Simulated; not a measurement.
# F6Rh2, PBEsol with spin-orbit coupling: a self-consistent calculation at fixed positions

Program: an electronic-structure code (development build), plane waves with its own PAW datasets. The cell is strained, with displaced atoms. It was generated, and needn't be a real material.

## Input

Lengths are in Å, energies in eV and positions fractional. Keys for the starting density, mixing and convergence are left out.

```yaml
crystal:
  lattice:
    - [2.216848, -1.361194, -3.978292]
    - [0.144735, 2.682879, -4.034108]
    - [3.109583, 1.552013, 3.916642]
  atoms:
    - { symbol: F, position: [0.919865, 0.539206, 0.745649] }
    - { symbol: F, position: [0.221872, 0.956877, 0.772327] }
    - { symbol: F, position: [0.605042, 0.262853, 0.727343] }
    - { symbol: F, position: [0.013163, 0.422143, 0.202721] }
    - { symbol: F, position: [0.755656, 0.071162, 0.238492] }
    - { symbol: F, position: [0.400541, 0.747111, 0.256058] }
    - { symbol: Rh, position: [0.962211, 0.034414, 0.965833], spin: 1, spin_axis: [0.59386, 0.2964, 0.74799] }
    - { symbol: Rh, position: [0.473672, 0.540574, 0.494267], spin: 1, spin_axis: [0.59386, 0.2964, 0.74799] }
kpoints:
  mp_grid: { grid: [5, 5, 4], shift: [0.0, 0.0, 0.5] }
magnetization:
  noncollinear: true
  spin_orbit: true
scf:
  occupations: { method: methfessel_paxton, width: 0.1481 }
hamiltonian:
  pseudopotentials: { kind: paw_fr }
  xc: pbesol
basis:
  ecutwfc: 420
```

## Result

- Free energy: -17475.4363 eV per cell, -2184.4295 eV per atom (its zero depends on the PAW datasets)
- Energy extrapolated to zero smearing: -17475.4387 eV per cell
- Valence electrons: 76
- k-points at the start of the run: 100
- Spin: spinor wavefunctions, with every site's spin moment under 0.01 μB

Electrons near each atom are the smooth valence density's integral over a sphere (radii in Å: F 0.96, Rh 1.40). The spheres may overlap, only waves up to 11 Å⁻¹ are summed, and the values aren't ionic charges.

| Atom | Electrons |
|---|---|
| F 1 | 6.66 |
| F 2 | 6.90 |
| F 3 | 6.93 |
| F 4 | 6.74 |
| F 5 | 6.70 |
| F 6 | 6.84 |
| Rh 7 | 17.82 |
| Rh 8 | 17.11 |

Long-wave Fourier components of the smooth valence density, as the integral over the cell of the density times exp(-iG·r), in electrons:

| h k l | d, Å | Re | Im |
|---|---|---|---|
| 0 0 1 | 4.545 | 1.55 | 2.47 |
| 1 1 -1 | 3.980 | -2.50 | -1.96 |
| 0 1 0 | 3.894 | -0.45 | -1.87 |
| 1 0 0 | 3.833 | 2.69 | 3.55 |
| 1 1 0 | 3.670 | 25.7 | -5.14 |
| 0 1 -1 | 3.449 | 18.1 | -7.54 |
| 1 0 -1 | 3.386 | 24.0 | 0.28 |
| 0 1 1 | 2.630 | 21.4 | -2.88 |
| 1 0 1 | 2.620 | 20.9 | 5.58 |
| 1 1 -2 | 2.592 | 13.6 | -4.24 |
| 1 2 -1 | 2.419 | 0.63 | -6.15 |
| 2 1 -1 | 2.368 | 6.70 | -0.82 |
| 1 1 1 | 2.343 | -0.96 | 1.07 |
| 0 0 2 | 2.273 | -10.3 | 0.84 |

This state isn't known to be the ground state.
